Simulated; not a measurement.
# Re2O6, r2SCAN: a self-consistent calculation at fixed positions

Program: an electronic-structure code (development build), plane waves with its own PAW datasets. The cell is strained, with displaced atoms. It was generated, and needn't be a real material.

## Input

Lengths are in Å, energies in eV and positions fractional. Keys for the starting density, mixing and convergence are left out.

```yaml
crystal:
  lattice:
    - [2.399724, 4.083198, 0.015167]
    - [-2.339913, 4.048666, -0.000176]
    - [0.014178, 0.007998, 4.281511]
  atoms:
    - { symbol: Re, position: [0.312805, 0.360758, 0.21134] }
    - { symbol: Re, position: [0.682617, 0.663209, 0.713479] }
    - { symbol: O, position: [0.318232, 0.687478, 0.995371] }
    - { symbol: O, position: [0.353663, 0.0153, 0.49494] }
    - { symbol: O, position: [0.003044, 0.354993, 0.98393] }
    - { symbol: O, position: [0.667143, 0.39277, 0.477504] }
    - { symbol: O, position: [0.649578, 0.022804, 0.011112] }
    - { symbol: O, position: [0.983411, 0.656355, 0.500121] }
kpoints:
  mp_grid: { grid: [5, 5, 4], shift: [0.5, 0.5, 0.0] }
magnetization:
  spin_polarized: false
scf:
  occupations: { method: fermi_dirac }
  lower_state_search: "off"
hamiltonian:
  pseudopotentials: { kind: paw }
  xc: r2scan
basis:
  ecutwfc: 500
```

## Result

- Free energy: -25168.8965 eV per cell, -3146.1121 eV per atom (its zero depends on the PAW datasets)
- Energy extrapolated to zero smearing: -25168.8441 eV per cell
- Valence electrons: 66
- k-points at the start of the run: 51
- Spin: not polarised

Electrons near each atom are the smooth valence density's integral over a sphere (radii in Å: Re 1.40, O 0.95). The spheres may overlap, only waves up to 11 Å⁻¹ are summed, and the values aren't ionic charges.

| Atom | Electrons |
|---|---|
| Re 1 | 15.13 |
| Re 2 | 15.79 |
| O 3 | 5.82 |
| O 4 | 5.82 |
| O 5 | 5.91 |
| O 6 | 5.98 |
| O 7 | 5.82 |
| O 8 | 6.02 |

Long-wave Fourier components of the smooth valence density, as the integral over the cell of the density times exp(-iG·r), in electrons:

| h k l | d, Å | Re | Im |
|---|---|---|---|
| 0 0 1 | 4.281 | 0.18 | -0.55 |
| 1 0 0 | 4.121 | -8.79 | 0.12 |
| 0 1 0 | 4.069 | -13.5 | 1.41 |
| 1 1 0 | 4.066 | -13.0 | -0.70 |
| 1 0 1 | 2.980 | -12.9 | -3.94 |
| 1 0 -1 | 2.958 | 13.6 | -5.45 |
| 0 1 -1 | 2.955 | 13.7 | -4.19 |
| 1 1 1 | 2.954 | 14.9 | 3.71 |
| 0 1 1 | 2.944 | -11.4 | -2.96 |
| 1 1 -1 | 2.943 | -11.8 | 6.27 |
| 1 -1 0 | 2.370 | 0.24 | -0.73 |
| 2 1 0 | 2.368 | 2.57 | -0.14 |
| 1 2 0 | 2.338 | 1.19 | 1.82 |
| 0 0 2 | 2.141 | 10.5 | -3.30 |

This state isn't known to be the ground state.
